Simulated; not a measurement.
# N8Si4Fe4, r2SCAN: a self-consistent calculation at fixed positions

Program: an electronic-structure code (development build), plane waves with its own PAW datasets. The cell is a known structure type with other elements put in, at an estimated volume. It was generated, and needn't be a real material.

## Input

Lengths are in Å, energies in eV and positions fractional. Keys for the starting density, mixing and convergence are left out.

```yaml
crystal:
  lattice:
    - [5.170649, 0.0, 0.0]
    - [0.0, 6.346263, 0.0]
    - [0.0, 0.0, 4.889327]
  atoms:
    - { symbol: "N", position: [0.04855, 0.09562, 0.3472] }
    - { symbol: "N", position: [0.95145, 0.90438, 0.8472] }
    - { symbol: "N", position: [0.45145, 0.59562, 0.8472] }
    - { symbol: "N", position: [0.54855, 0.40438, 0.3472] }
    - { symbol: "N", position: [0.10859, 0.65527, 0.4102] }
    - { symbol: "N", position: [0.89141, 0.34473, 0.9102] }
    - { symbol: "N", position: [0.39141, 0.15527, 0.9102] }
    - { symbol: "N", position: [0.60859, 0.84473, 0.4102] }
    - { symbol: Si, position: [0.0693, 0.1249, 0.0] }
    - { symbol: Si, position: [0.9307, 0.8751, 0.5] }
    - { symbol: Si, position: [0.4307, 0.6249, 0.5] }
    - { symbol: Si, position: [0.5693, 0.3751, 0.0] }
    - { symbol: Fe, position: [0.08448, 0.62255, 0.9866] }
    - { symbol: Fe, position: [0.91552, 0.37745, 0.4866] }
    - { symbol: Fe, position: [0.41552, 0.12255, 0.4866] }
    - { symbol: Fe, position: [0.58448, 0.87745, 0.9866] }
kpoints:
  mp_grid: { grid: [4, 3, 4], shift: [0.0, 0.0, 0.0] }
magnetization:
  spin_polarized: false
scf:
  occupations: { method: gaussian, width: 0.2445 }
  lower_state_search: "off"
hamiltonian:
  pseudopotentials: { kind: paw }
  xc: r2scan
basis:
  ecutwfc: 500
```

## Result

- Free energy: -23583.0787 eV per cell, -1473.9424 eV per atom (its zero depends on the PAW datasets)
- Energy extrapolated to zero smearing: -23583.0251 eV per cell
- Valence electrons: 120
- k-points at the start of the run: 18
- Spin: not polarised

Electrons near each atom are the smooth valence density's integral over a sphere (radii in Å: N 1.02, Si 1.40, Fe 1.40). The spheres may overlap, only waves up to 11 Å⁻¹ are summed, and the values aren't ionic charges.

| Atom | Electrons |
|---|---|
| N 1 | 5.29 |
| N 2 | 5.29 |
| N 3 | 5.29 |
| N 4 | 5.29 |
| N 5 | 5.22 |
| N 6 | 5.22 |
| N 7 | 5.22 |
| N 8 | 5.22 |
| Si 9 | 5.94 |
| Si 10 | 5.94 |
| Si 11 | 5.94 |
| Si 12 | 5.94 |
| Fe 13 | 15.88 |
| Fe 14 | 15.88 |
| Fe 15 | 15.88 |
| Fe 16 | 15.88 |

Long-wave Fourier components of the smooth valence density, as its integral over the cell times exp(-iG·r), in electrons:

| h k l | d, Å | Re | Im |
|---|---|---|---|
| 1 1 0 | 4.009 | -21.7 | 0.00 |
| 1 -1 0 | 4.009 | -21.7 | 0.00 |
| 0 1 1 | 3.873 | -3.28 | 24.8 |
| 0 1 -1 | 3.873 | 3.28 | 24.8 |
| 0 2 0 | 3.173 | 1.30 | 0.00 |
| 1 1 1 | 3.100 | -1.62 | 13.4 |
| 1 1 -1 | 3.100 | 1.62 | 13.4 |
| 1 -1 1 | 3.100 | -1.62 | 13.4 |
| 1 -1 -1 | 3.100 | 1.62 | 13.4 |
| 1 2 0 | 2.704 | -34.0 | 0.00 |
| 1 -2 0 | 2.704 | 34.0 | 0.00 |
| 2 0 0 | 2.585 | 34.2 | 0.00 |
| 0 0 2 | 2.445 | 42.4 | 28.0 |
| 2 1 0 | 2.394 | 28.7 | 0.00 |

This state isn't known to be the ground state.
